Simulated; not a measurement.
# Cu4S8, r2SCAN: a self-consistent calculation at fixed positions

Program: an electronic-structure code (development build), plane waves with its own PAW datasets. The cell is a known structure type with other elements put in, at an estimated volume. It was generated, and needn't be a real material.

## Input

Lengths are in Å, energies in eV and positions fractional. Keys for the starting density, mixing and convergence are left out.

```yaml
crystal:
  lattice:
    - [1.54833554, 2.68179625, 0.0]
    - [-1.54833554, 2.68179625, 0.0]
    - [0.0, 0.0, 24.18353238]
  atoms:
    - { symbol: Cu, position: [0.3333, 0.3334, 0.125] }
    - { symbol: Cu, position: [0.3333, 0.3334, 0.625] }
    - { symbol: Cu, position: [0.6666, 0.6667, 0.375] }
    - { symbol: Cu, position: [0.6666, 0.6667, 0.875] }
    - { symbol: S, position: [0.3333, 0.3334, 0.3105] }
    - { symbol: S, position: [0.3333, 0.3334, 0.8105] }
    - { symbol: S, position: [0.6666, 0.6667, 0.0605] }
    - { symbol: S, position: [0.6666, 0.6667, 0.5605] }
    - { symbol: S, position: [0.3333, 0.3334, 0.4395] }
    - { symbol: S, position: [0.3333, 0.3334, 0.9395] }
    - { symbol: S, position: [0.6667, 0.6667, 0.1895] }
    - { symbol: S, position: [0.6667, 0.6667, 0.6895] }
kpoints:
  mp_grid: { grid: [7, 7, 1], shift: [0.0, 0.0, 0.5] }
magnetization:
  spin_polarized: true
scf:
  occupations: { method: fermi_dirac }
hamiltonian:
  pseudopotentials: { kind: paw }
  xc: r2scan
basis:
  ecutwfc: 500
```

## Result

- Free energy: -33766.8346 eV per cell, -2813.9029 eV per atom (its zero depends on the PAW datasets)
- Energy extrapolated to zero smearing: -33766.6298 eV per cell
- Valence electrons: 124
- k-points at the start of the run: 25
- Spin: collinear, with every site's spin moment under 0.01 μB

Electrons near each atom are the smooth valence density's integral over a sphere (radii in Å: Cu 1.40, S 1.32). The spheres may overlap, only waves up to 11 Å⁻¹ are summed, and the values aren't ionic charges.

| Atom | Electrons |
|---|---|
| Cu 1 | 18.92 |
| Cu 2 | 18.92 |
| Cu 3 | 18.92 |
| Cu 4 | 18.92 |
| S 5 | 5.16 |
| S 6 | 5.16 |
| S 7 | 5.16 |
| S 8 | 5.16 |
| S 9 | 5.16 |
| S 10 | 5.16 |
| S 11 | 5.16 |
| S 12 | 5.16 |

Long-wave Fourier components of the smooth valence density, as the integral over the cell of the density times exp(-iG·r), in electrons:

| h k l | d, Å | Re | Im |
|---|---|---|---|
| 0 0 4 | 6.046 | -68.2 | 0.00 |
| 0 0 8 | 3.023 | 37.7 | 0.00 |
| 1 1 0 | 2.682 | -35.7 | 0.00 |
| 0 1 0 | 2.682 | -35.7 | 0.01 |
| 1 0 0 | 2.682 | -35.7 | -0.01 |
| 1 1 2 | 2.618 | 37.7 | 0.00 |
| 1 1 -2 | 2.618 | -37.7 | 0.00 |
| 0 1 2 | 2.618 | -37.7 | 0.01 |
| 0 1 -2 | 2.618 | 37.7 | -0.01 |
| 1 0 2 | 2.618 | -37.7 | -0.01 |
| 1 0 -2 | 2.618 | 37.7 | 0.01 |
| 1 1 4 | 2.451 | 25.9 | 0.00 |
| 1 1 -4 | 2.451 | 25.9 | 0.00 |
| 0 1 4 | 2.451 | 25.9 | -0.01 |

This state isn't known to be the ground state.
